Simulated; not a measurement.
# CeO6P3H3, r2SCAN: a self-consistent calculation at fixed positions

Program: an electronic-structure code (development build), plane waves with its own PAW datasets. The cell is a known structure type with other elements put in, at an estimated volume. It was generated, and needn't be a real material.

## Input

Lengths are in Å, energies in eV and positions fractional. Keys for the starting density, mixing and convergence are left out.

```yaml
crystal:
  lattice:
    - [5.851918, 3.378611, 1.501515]
    - [-5.851918, 3.378611, 1.501515]
    - [0.0, -6.757211, 1.501515]
  atoms:
    - { symbol: Ce, position: [0.1538, 0.1538, 0.1538] }
    - { symbol: O, position: [0.7415, 0.4871, 0.7415] }
    - { symbol: O, position: [0.7415, 0.7415, 0.4871] }
    - { symbol: O, position: [0.4871, 0.7415, 0.7415] }
    - { symbol: O, position: [0.0354, 0.4407, 0.0354] }
    - { symbol: O, position: [0.0354, 0.0354, 0.4407] }
    - { symbol: O, position: [0.4407, 0.0354, 0.0354] }
    - { symbol: P, position: [0.7688, 0.3094, 0.7688] }
    - { symbol: P, position: [0.7688, 0.7688, 0.3094] }
    - { symbol: P, position: [0.3094, 0.7688, 0.7688] }
    - { symbol: H, position: [0.556, 0.045, 0.556] }
    - { symbol: H, position: [0.556, 0.556, 0.045] }
    - { symbol: H, position: [0.045, 0.556, 0.556] }
kpoints:
  mp_grid: { grid: [5, 5, 5], shift: [0.5, 0.5, 0.5] }
magnetization:
  spin_polarized: false
scf:
  occupations: { method: cold, width: 0.0104 }
hamiltonian:
  pseudopotentials: { kind: paw }
  xc: r2scan
basis:
  ecutwfc: 500
```

## Result

- Free energy: -12317.6418 eV per cell, -947.5109 eV per atom (its zero depends on the PAW datasets)
- Energy extrapolated to zero smearing: -12317.6417 eV per cell
- Valence electrons: 66
- k-points at the start of the run: 63 (the crystal's symmetry wasn't imposed)
- Spin: not polarised

Electrons near each atom are the smooth valence density's integral over a sphere (radii in Å: Ce 1.40, O 0.95, P 1.39, H 0.66). The spheres may overlap, only waves up to 11 Å⁻¹ are summed, and the values aren't ionic charges.

| Atom | Electrons |
|---|---|
| Ce 1 | 9.12 |
| O 2 | 6.03 |
| O 3 | 6.03 |
| O 4 | 6.03 |
| O 5 | 6.08 |
| O 6 | 6.08 |
| O 7 | 6.08 |
| P 8 | 9.38 |
| P 9 | 9.38 |
| P 10 | 9.38 |
| H 11 | 1.05 |
| H 12 | 1.05 |
| H 13 | 1.05 |

Long-wave Fourier components of the smooth valence density, as its integral over the cell times exp(-iG·r), in electrons:

| h k l | d, Å | Re | Im |
|---|---|---|---|
| 0 1 -1 | 5.852 | 6.06 | 0.00 |
| 1 0 -1 | 5.852 | 6.06 | -0.01 |
| 1 -1 0 | 5.852 | 6.06 | -0.01 |
| 0 1 0 | 4.116 | 2.26 | 3.39 |
| 1 0 0 | 4.116 | 2.25 | 3.39 |
| 0 0 1 | 4.116 | 2.26 | 3.39 |
| 1 1 -2 | 3.379 | -8.57 | 1.63 |
| 1 -2 1 | 3.379 | -8.57 | 1.63 |
| 2 -1 -1 | 3.379 | -8.57 | -1.64 |
| 1 1 -1 | 3.367 | -12.8 | -11.6 |
| 1 -1 1 | 3.367 | -12.8 | -11.6 |
| 1 -1 -1 | 3.367 | -12.8 | 11.6 |
| 0 2 -2 | 2.926 | 14.1 | 0.00 |
| 2 0 -2 | 2.926 | 14.1 | -0.01 |

This state isn't known to be the ground state.
